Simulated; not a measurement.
# Cu8Ga8S16, a composed functional: a self-consistent calculation at fixed positions

Program: an electronic-structure code (development build), plane waves with its own PAW datasets. The cell is a slab in vacuum. It was generated, and needn't be a real material.

## Input

Lengths are in Å, energies in eV and positions fractional. Keys for the starting density, mixing and convergence are left out.

```yaml
crystal:
  lattice:
    - [5.167157, 0.0, 0.0]
    - [2.543321, -5.653407, 0.0]
    - [0.0, 0.0, 34.85085197]
  atoms:
    - { symbol: Cu, position: [0.989023, 0.031912, 0.24389648] }
    - { symbol: Cu, position: [0.809943, 0.449124, 0.38144354] }
    - { symbol: Cu, position: [0.580122, 0.882168, 0.50941521] }
    - { symbol: Cu, position: [0.362349, 0.29061, 0.6439737] }
    - { symbol: Cu, position: [0.66609, 0.655484, 0.27806251] }
    - { symbol: Cu, position: [0.474985, 0.054459, 0.41216186] }
    - { symbol: Cu, position: [0.254542, 0.496354, 0.54389237] }
    - { symbol: Cu, position: [0.072649, 0.905616, 0.67703225] }
    - { symbol: Ga, position: [0.396348, 0.235528, 0.30970245] }
    - { symbol: Ga, position: [0.184985, 0.670359, 0.44607309] }
    - { symbol: Ga, position: [0.966817, 0.094945, 0.5760192] }
    - { symbol: Ga, position: [0.750938, 0.525201, 0.7110898] }
    - { symbol: Ga, position: [0.057323, 0.868379, 0.34373309] }
    - { symbol: Ga, position: [0.867636, 0.270739, 0.47977746] }
    - { symbol: Ga, position: [0.63198, 0.723213, 0.61084787] }
    - { symbol: Ga, position: [0.427807, 0.138513, 0.7458966] }
    - { symbol: S, position: [0.282503, 0.947881, 0.29912637] }
    - { symbol: S, position: [0.068163, 0.370551, 0.43309706] }
    - { symbol: S, position: [0.840634, 0.80515, 0.56553983] }
    - { symbol: S, position: [0.641628, 0.226527, 0.69874866] }
    - { symbol: S, position: [0.56468, 0.341277, 0.26094165] }
    - { symbol: S, position: [0.379251, 0.751951, 0.3906952] }
    - { symbol: S, position: [0.143044, 0.180428, 0.52705995] }
    - { symbol: S, position: [0.931618, 0.615438, 0.66029821] }
    - { symbol: S, position: [0.68987, 0.140108, 0.36114743] }
    - { symbol: S, position: [0.493948, 0.556735, 0.49262988] }
    - { symbol: S, position: [0.260112, 0.993621, 0.62602371] }
    - { symbol: S, position: [0.057195, 0.40645, 0.75610352] }
    - { symbol: S, position: [0.008731, 0.541321, 0.32543245] }
    - { symbol: S, position: [0.774166, 0.993945, 0.46364551] }
    - { symbol: S, position: [0.580927, 0.39171, 0.59384222] }
    - { symbol: S, position: [0.381288, 0.838511, 0.72599319] }
kpoints:
  mp_grid: { grid: [4, 3, 1], shift: [0.0, 0.0, 0.0] }
magnetization:
  spin_polarized: false
scf:
  occupations: { method: fermi_dirac }
  lower_state_search: "off"
hamiltonian:
  pseudopotentials: { kind: paw }
  xc: { exchange: r2scan, correlation: pbe }
efield:
  axis: 3
  dipole_correction: true
basis:
  ecutwfc: 500
```

## Result

- Free energy: -97871.9482 eV per cell, -3058.4984 eV per atom (its zero depends on the PAW datasets)
- Energy extrapolated to zero smearing: -97871.9469 eV per cell
- Valence electrons: 352
- k-points at the start of the run: 7
- Spin: not polarised

Electrons near each atom are the smooth valence density's integral over a sphere (radii in Å: Cu 1.40, Ga 1.40, S 1.32). The spheres may overlap, only waves up to 11 Å⁻¹ are summed, and the values aren't ionic charges.

| Atom | Electrons |
|---|---|
| Cu 1 | 18.20 |
| Cu 2 | 18.82 |
| Cu 3 | 18.88 |
| Cu 4 | 18.77 |
| Cu 5 | 18.61 |
| Cu 6 | 18.81 |
| Cu 7 | 18.71 |
| Cu 8 | 18.80 |
| Ga 9 | 12.75 |
| Ga 10 | 12.40 |
| Ga 11 | 12.77 |
| Ga 12 | 12.78 |
| Ga 13 | 12.87 |
| Ga 14 | 13.22 |
| Ga 15 | 12.93 |
| Ga 16 | 12.75 |
| S 17 | 5.80 |
| S 18 | 5.74 |
| S 19 | 5.76 |
| S 20 | 5.64 |
| S 21 | 5.51 |
| S 22 | 5.60 |
| S 23 | 5.81 |
| S 24 | 5.66 |
| S 25 | 5.76 |
| S 26 | 5.79 |
| S 27 | 5.88 |
| S 28 | 5.73 |
| S 29 | 5.62 |
| S 30 | 5.82 |
| S 31 | 5.65 |
| S 32 | 5.69 |

Long-wave Fourier components of the smooth valence density, as its integral over the cell times exp(-iG·r), in electrons:

| h k l | d, Å | Re | Im |
|---|---|---|---|
| 0 0 1 | 34.851 | -209 | -7.03 |
| 0 0 2 | 17.425 | -19.8 | -2.24 |
| 0 0 3 | 11.617 | 61.6 | 8.02 |
| 0 0 4 | 8.713 | 22.8 | 4.99 |
| 0 0 5 | 6.970 | -34.3 | -12.0 |
| 0 0 6 | 5.809 | -16.9 | -7.21 |
| 0 1 0 | 5.653 | 15.5 | -7.17 |
| 0 1 1 | 5.580 | 4.51 | -6.07 |
| 0 1 -1 | 5.580 | -9.54 | 6.29 |
| 0 1 2 | 5.378 | -8.89 | 2.06 |
| 0 1 -2 | 5.378 | -11.5 | 9.27 |
| 0 1 3 | 5.083 | -11.6 | 4.11 |
| 0 1 -3 | 5.083 | 9.89 | -4.44 |
| 0 0 7 | 4.979 | 12.9 | 28.2 |

This state isn't known to be the ground state.
